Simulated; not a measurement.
# Ni2Ge2Sn8, PBE with spin-orbit coupling: a self-consistent calculation at fixed positions

Program: an electronic-structure code (development build), plane waves with its own PAW datasets. The cell is a known structure type with other elements put in, at an estimated volume. It was generated, and needn't be a real material.

## Input

Lengths are in Å, energies in eV and positions fractional. Keys for the starting density, mixing and convergence are left out.

```yaml
crystal:
  lattice:
    - [3.681968, 5.518923, 0.0]
    - [3.681968, -5.518923, 0.0]
    - [0.0, 0.0, -8.227358]
  atoms:
    - { symbol: Ni, position: [0.0, 0.0, 0.0] }
    - { symbol: Ni, position: [0.0, 0.0, 0.5] }
    - { symbol: Ge, position: [0.35, 0.65, 0.75] }
    - { symbol: Ge, position: [0.65, 0.35, 0.25] }
    - { symbol: Sn, position: [0.239, 0.761, 0.964] }
    - { symbol: Sn, position: [0.761, 0.239, 0.464] }
    - { symbol: Sn, position: [0.761, 0.239, 0.036] }
    - { symbol: Sn, position: [0.239, 0.761, 0.536] }
    - { symbol: Sn, position: [0.737, 0.799, 0.75] }
    - { symbol: Sn, position: [0.263, 0.201, 0.25] }
    - { symbol: Sn, position: [0.799, 0.737, 0.25] }
    - { symbol: Sn, position: [0.201, 0.263, 0.75] }
kpoints:
  mp_grid: { grid: [3, 3, 3], shift: [0.0, 0.0, 0.0] }
magnetization:
  noncollinear: true
  spin_orbit: true
scf:
  occupations: { method: fermi_dirac, width: 0.0452 }
hamiltonian:
  pseudopotentials: { kind: paw_fr }
  xc: pbe
basis:
  ecutwfc: 420
```

## Result

- Free energy: -68469.4686 eV per cell, -5705.7891 eV per atom (its zero depends on the PAW datasets)
- Energy extrapolated to zero smearing: -68469.4429 eV per cell
- Valence electrons: 176
- k-points at the start of the run: 8
- Spin: spinor wavefunctions, with every site's spin moment under 0.01 μB

Electrons near each atom are the smooth valence density's integral over a sphere (radii in Å: Ni 1.38, Ge 1.40, Sn 1.40). The spheres may overlap, only waves up to 11 Å⁻¹ are summed, and the values aren't ionic charges.

| Atom | Electrons |
|---|---|
| Ni 1 | 17.55 |
| Ni 2 | 17.55 |
| Ge 3 | 14.13 |
| Ge 4 | 14.13 |
| Sn 5 | 12.43 |
| Sn 6 | 12.43 |
| Sn 7 | 12.43 |
| Sn 8 | 12.43 |
| Sn 9 | 12.28 |
| Sn 10 | 12.28 |
| Sn 11 | 12.28 |
| Sn 12 | 12.28 |

Long-wave Fourier components of the smooth valence density, as its integral over the cell times exp(-iG·r), in electrons:

| h k l | d, Å | Re | Im |
|---|---|---|---|
| 0 1 0 | 6.126 | 27.4 | 0.00 |
| 1 0 0 | 6.126 | 27.4 | 0.00 |
| 1 -1 0 | 5.519 | 22.3 | 0.00 |
| 0 1 1 | 4.913 | -28.2 | 0.00 |
| 0 1 -1 | 4.913 | 28.2 | 0.00 |
| 1 0 1 | 4.913 | 28.2 | 0.00 |
| 1 0 -1 | 4.913 | -28.2 | 0.00 |
| 1 -1 1 | 4.583 | -37.2 | 0.00 |
| 1 -1 -1 | 4.583 | 37.2 | 0.00 |
| 0 0 2 | 4.114 | 4.31 | 0.00 |
| 1 1 0 | 3.682 | 52.3 | 0.00 |
| 0 1 2 | 3.415 | 39.4 | 0.00 |
| 0 1 -2 | 3.415 | 39.4 | 0.00 |
| 1 0 2 | 3.415 | 39.4 | 0.00 |

This state isn't known to be the ground state.
